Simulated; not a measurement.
# LaP, a composed functional: a self-consistent calculation at fixed positions

Program: an electronic-structure code (development build), plane waves with its own PAW datasets. The cell is a known structure type with other elements put in, at an estimated volume. It was generated, and needn't be a real material.

## Input

Lengths are in Å, energies in eV and positions fractional. Keys for the starting density, mixing and convergence are left out.

```yaml
crystal:
  lattice:
    - [0.0, 2.922092, 2.922092]
    - [2.922092, 0.0, 2.922092]
    - [2.922092, 2.922092, 0.0]
  atoms:
    - { symbol: La, position: [0.0, 0.0, 0.0] }
    - { symbol: P, position: [0.5, 0.5, 0.5] }
kpoints:
  mp_grid: { grid: [5, 5, 5], shift: [0.0, 0.0, 0.0] }
magnetization:
  spin_polarized: false
scf:
  occupations: { method: cold, width: 0.2715 }
  lower_state_search: "off"
hamiltonian:
  pseudopotentials: { kind: paw }
  xc: { exchange: { rpbe: 0.48, slater: 0.52 }, correlation: pbe }
basis:
  ecutwfc: 420
```

## Result

- Free energy: -6867.3739 eV per cell, -3433.6869 eV per atom (its zero depends on the PAW datasets)
- Energy extrapolated to zero smearing: -6867.3742 eV per cell
- Valence electrons: 16
- k-points at the start of the run: 10
- Spin: not polarised

Electrons near each atom are the smooth valence density's integral over a sphere (radii in Å: La 1.40, P 1.39). The spheres may overlap, only waves up to 11 Å⁻¹ are summed, and the values aren't ionic charges.

| Atom | Electrons |
|---|---|
| La 1 | 8.27 |
| P 2 | 4.58 |

Long-wave Fourier components of the smooth valence density, as its integral over the cell times exp(-iG·r), in electrons:

| h k l | d, Å | Re | Im |
|---|---|---|---|
| 0 0 1 | 3.374 | 2.51 | 0.00 |
| 0 1 0 | 3.374 | 2.51 | 0.00 |
| 1 0 0 | 3.374 | 2.51 | 0.00 |
| 1 1 1 | 3.374 | 2.51 | 0.00 |
| 0 1 1 | 2.922 | 5.52 | 0.00 |
| 1 0 1 | 2.922 | 5.52 | 0.00 |
| 1 1 0 | 2.922 | 5.52 | 0.00 |
| 0 1 -1 | 2.066 | 1.97 | 0.00 |
| 1 0 -1 | 2.066 | 1.97 | 0.00 |
| 1 1 2 | 2.066 | 1.97 | 0.00 |
| 1 2 1 | 2.066 | 1.97 | 0.00 |
| 1 -1 0 | 2.066 | 1.97 | 0.00 |
| 2 1 1 | 2.066 | 1.97 | 0.00 |
| 0 1 2 | 1.762 | 0.81 | 0.00 |

This state isn't known to be the ground state.
